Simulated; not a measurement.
# NdBi2O4Cl, a composed functional: a self-consistent calculation at fixed positions

Program: an electronic-structure code (development build), plane waves with its own PAW datasets. The cell is a known structure type with other elements put in, then strained and with its atoms displaced. It was generated, and needn't be a real material.

## Input

Lengths are in Å, energies in eV and positions fractional. Keys for the starting density, mixing and convergence are left out.

```yaml
crystal:
  lattice:
    - [3.793916, 0.015999, 0.012327]
    - [0.015999, 3.858696, 0.018325]
    - [0.028935, 0.043014, 8.857381]
  atoms:
    - { symbol: Nd, position: [0.002312, 0.027785, 0.02823] }
    - { symbol: Bi, position: [0.552897, 0.540427, 0.715555] }
    - { symbol: Bi, position: [0.489484, 0.51658, 0.256769] }
    - { symbol: O, position: [0.492099, 0.029335, 0.845467] }
    - { symbol: O, position: [0.085137, 0.553166, 0.855881] }
    - { symbol: O, position: [0.509785, 0.028873, 0.150127] }
    - { symbol: O, position: [0.99631, 0.508928, 0.158231] }
    - { symbol: Cl, position: [0.963342, 0.009229, 0.512114] }
kpoints:
  mp_grid: { grid: [5, 5, 2], shift: [0.5, 0.5, 0.0] }
magnetization:
  spin_polarized: false
scf:
  occupations: { method: fermi_dirac }
  lower_state_search: "off"
hamiltonian:
  pseudopotentials: { kind: paw }
  xc: { exchange: { pbe: 0.12, slater: 0.88 }, correlation: pbe }
total_charge: -1
basis:
  ecutwfc: 420
```

## Result

- Free energy: -34402.0384 eV per cell, -4300.2548 eV per atom (its zero depends on the PAW datasets)
- Energy extrapolated to zero smearing: -34401.7463 eV per cell
- Valence electrons: 76
- k-points at the start of the run: 26
- Spin: not polarised

Electrons near each atom are the smooth valence density's integral over a sphere (radii in Å: Nd 1.40, Bi 1.40, O 0.95, Cl 1.28). The spheres may overlap, only waves up to 11 Å⁻¹ are summed, and the values aren't ionic charges.

| Atom | Electrons |
|---|---|
| Nd 1 | 11.99 |
| Bi 2 | 12.85 |
| Bi 3 | 13.20 |
| O 4 | 5.61 |
| O 5 | 5.62 |
| O 6 | 5.81 |
| O 7 | 5.83 |
| Cl 8 | 6.17 |

Long-wave Fourier components of the smooth valence density, as its integral over the cell times exp(-iG·r), in electrons:

| h k l | d, Å | Re | Im |
|---|---|---|---|
| 0 0 1 | 8.857 | 15.9 | -2.17 |
| 0 0 2 | 4.428 | -13.2 | -7.35 |
| 0 1 0 | 3.858 | -6.01 | 1.82 |
| 1 0 0 | 3.794 | -6.57 | 1.04 |
| 0 1 1 | 3.550 | 3.36 | -1.57 |
| 0 1 -1 | 3.525 | 8.32 | -1.52 |
| 1 0 1 | 3.495 | 4.50 | -4.34 |
| 1 0 -1 | 3.479 | 6.64 | -1.91 |
| 0 0 3 | 2.952 | -9.00 | -0.29 |
| 0 1 2 | 2.923 | 22.4 | -4.00 |
| 0 1 -2 | 2.896 | 23.8 | -3.28 |
| 1 0 2 | 2.890 | 27.1 | -1.20 |
| 1 0 -2 | 2.872 | 19.2 | -0.01 |
| 1 1 0 | 2.716 | 6.47 | 0.15 |

This state isn't known to be the ground state.
